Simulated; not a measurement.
# ScSnPt2Au4Be4, PBEsol: a self-consistent calculation at fixed positions

Program: an electronic-structure code (development build), plane waves with its own PAW datasets. The cell is a stack of two films. It was generated, and needn't be a real material.

## Input

Lengths are in Å, energies in eV and positions fractional. Keys for the starting density, mixing and convergence are left out.

```yaml
crystal:
  lattice:
    - [4.70251, -0.08898, 0.010823]
    - [-0.08898, 4.680321, -0.107941]
    - [0.020823, -0.207668, 8.831169]
  atoms:
    - { symbol: Sc, position: [0.038657, 0.765674, 0.0926] }
    - { symbol: Sn, position: [0.516898, 0.274096, 0.095588] }
    - { symbol: Pt, position: [0.024882, 0.286048, 0.264295] }
    - { symbol: Pt, position: [0.514061, 0.762786, 0.266125] }
    - { symbol: Au, position: [0.649572, 0.422107, 0.640753] }
    - { symbol: Au, position: [0.169592, 0.61771, 0.470112] }
    - { symbol: Au, position: [0.350763, 0.899548, 0.742145] }
    - { symbol: Au, position: [0.859484, 0.104705, 0.90415] }
    - { symbol: Be, position: [0.351876, 0.11834, 0.462061] }
    - { symbol: Be, position: [0.831675, 0.898091, 0.635727] }
    - { symbol: Be, position: [0.657495, 0.609079, 0.895237] }
    - { symbol: Be, position: [0.18744, 0.407518, 0.741584] }
kpoints:
  mp_grid: { grid: [4, 4, 2], shift: [0.0, 0.5, 0.5] }
magnetization:
  spin_polarized: false
scf:
  occupations: { method: gaussian, width: 0.2714 }
  lower_state_search: "off"
hamiltonian:
  pseudopotentials: { kind: paw }
  xc: pbesol
basis:
  ecutwfc: 420
```

## Result

- Free energy: -85218.8657 eV per cell, -7101.5721 eV per atom (its zero depends on the PAW datasets)
- Energy extrapolated to zero smearing: -85218.7724 eV per cell
- Valence electrons: 145
- k-points at the start of the run: 16
- Spin: not polarised

Electrons near each atom are the smooth valence density's integral over a sphere (radii in Å: Sc 1.40, Sn 1.40, Pt 1.40, Au 1.40, Be 1.31). The spheres may overlap, only waves up to 11 Å⁻¹ are summed, and the values aren't ionic charges.

| Atom | Electrons |
|---|---|
| Sc 1 | 9.70 |
| Sn 2 | 12.49 |
| Pt 3 | 17.08 |
| Pt 4 | 17.03 |
| Au 5 | 18.02 |
| Au 6 | 18.15 |
| Au 7 | 18.01 |
| Au 8 | 18.13 |
| Be 9 | 1.78 |
| Be 10 | 1.83 |
| Be 11 | 1.99 |
| Be 12 | 1.88 |

Long-wave Fourier components of the smooth valence density, as its integral over the cell times exp(-iG·r), in electrons:

| h k l | d, Å | Re | Im |
|---|---|---|---|
| 0 0 1 | 8.824 | -0.64 | -4.46 |
| 1 0 0 | 4.700 | -4.01 | -3.39 |
| 0 1 0 | 4.674 | -3.35 | 0.87 |
| 0 0 2 | 4.412 | -19.2 | -8.25 |
| 0 1 -1 | 4.212 | 23.5 | -26.2 |
| 1 0 1 | 4.154 | -3.36 | 6.04 |
| 1 0 -1 | 4.143 | 12.5 | 24.4 |
| 0 1 1 | 4.053 | 27.1 | -2.35 |
| 1 -1 0 | 3.379 | -22.0 | 8.64 |
| 0 1 -2 | 3.285 | -7.70 | -17.2 |
| 1 1 0 | 3.253 | 23.1 | -10.4 |
| 1 0 2 | 3.222 | 19.4 | 20.5 |
| 1 0 -2 | 3.211 | 12.5 | -16.2 |
| 1 -1 1 | 3.194 | 31.5 | -6.34 |

This state isn't known to be the ground state.
